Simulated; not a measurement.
# Cu4Te8Ga4, PBE: a self-consistent calculation at fixed positions

Program: an electronic-structure code (development build), plane waves with its own PAW datasets. The cell is strained, with displaced atoms. It was generated, and needn't be a real material.

## Input

Lengths are in Å, energies in eV and positions fractional. Keys for the starting density, mixing and convergence are left out.

```yaml
crystal:
  lattice:
    - [-2.914279, 8.857979, 5.859849]
    - [5.918318, 0.016408, 0.020401]
    - [2.947095, 2.977928, -5.881484]
  atoms:
    - { symbol: Cu, position: [0.992692, 0.998746, 0.98767] }
    - { symbol: Cu, position: [0.497206, 0.981875, 0.496899] }
    - { symbol: Cu, position: [0.374526, 0.267165, 0.865143] }
    - { symbol: Cu, position: [0.87094, 0.249935, 0.377648] }
    - { symbol: Te, position: [0.187475, 0.368015, 0.940281] }
    - { symbol: Te, position: [0.685629, 0.375441, 0.442888] }
    - { symbol: Te, position: [0.318678, 0.113954, 0.561759] }
    - { symbol: Te, position: [0.821364, 0.142347, 0.071017] }
    - { symbol: Te, position: [0.437935, 0.883975, 0.186962] }
    - { symbol: Te, position: [0.946157, 0.87655, 0.691754] }
    - { symbol: Te, position: [0.067514, 0.617372, 0.304536] }
    - { symbol: Te, position: [0.565977, 0.621727, 0.817035] }
    - { symbol: Ga, position: [0.250136, 0.486982, 0.258711] }
    - { symbol: Ga, position: [0.747215, 0.514006, 0.753186] }
    - { symbol: Ga, position: [0.127417, 0.761714, 0.613937] }
    - { symbol: Ga, position: [0.632785, 0.750983, 0.140745] }
kpoints:
  mp_grid: { grid: [2, 4, 3], shift: [0.5, 0.0, 0.5] }
magnetization:
  spin_polarized: false
scf:
  occupations: { method: fermi_dirac }
  lower_state_search: "off"
hamiltonian:
  pseudopotentials: { kind: paw }
  xc: pbe
basis:
  ecutwfc: 420
```

## Result

- Free energy: -97475.6886 eV per cell, -6092.2305 eV per atom (its zero depends on the PAW datasets)
- Energy extrapolated to zero smearing: -97475.6880 eV per cell
- Valence electrons: 256
- k-points at the start of the run: 12
- Spin: not polarised

Electrons near each atom are the smooth valence density's integral over a sphere (radii in Å: Cu 1.40, Te 1.40, Ga 1.40). The spheres may overlap, only waves up to 11 Å⁻¹ are summed, and the values aren't ionic charges.

| Atom | Electrons |
|---|---|
| Cu 1 | 18.68 |
| Cu 2 | 18.70 |
| Cu 3 | 18.63 |
| Cu 4 | 18.67 |
| Te 5 | 14.31 |
| Te 6 | 14.35 |
| Te 7 | 14.35 |
| Te 8 | 14.32 |
| Te 9 | 14.32 |
| Te 10 | 14.35 |
| Te 11 | 14.33 |
| Te 12 | 14.36 |
| Ga 13 | 12.24 |
| Ga 14 | 12.25 |
| Ga 15 | 12.21 |
| Ga 16 | 12.15 |

Long-wave Fourier components of the smooth valence density, as the integral over the cell of the density times exp(-iG·r), in electrons:

| h k l | d, Å | Re | Im |
|---|---|---|---|
| 1 0 0 | 10.559 | 0.05 | 0.05 |
| 0 0 1 | 6.552 | -1.87 | -0.16 |
| 1 0 -1 | 5.886 | 2.10 | 1.08 |
| 0 1 0 | 5.302 | 11.0 | -11.8 |
| 1 0 1 | 5.295 | 15.7 | -9.49 |
| 2 0 0 | 5.280 | 11.6 | 13.3 |
| 1 -1 -1 | 5.273 | 12.0 | -17.2 |
| 0 1 1 | 5.170 | -3.81 | -2.28 |
| 1 -1 0 | 5.162 | 2.01 | 0.90 |
| 1 1 0 | 4.404 | 0.79 | -2.84 |
| 2 0 -1 | 4.370 | 2.10 | -1.40 |
| 2 -1 -1 | 4.366 | 0.00 | -1.39 |
| 1 1 1 | 4.196 | -0.48 | 6.32 |
| 2 -1 0 | 4.173 | 0.10 | 1.37 |

This state isn't known to be the ground state.
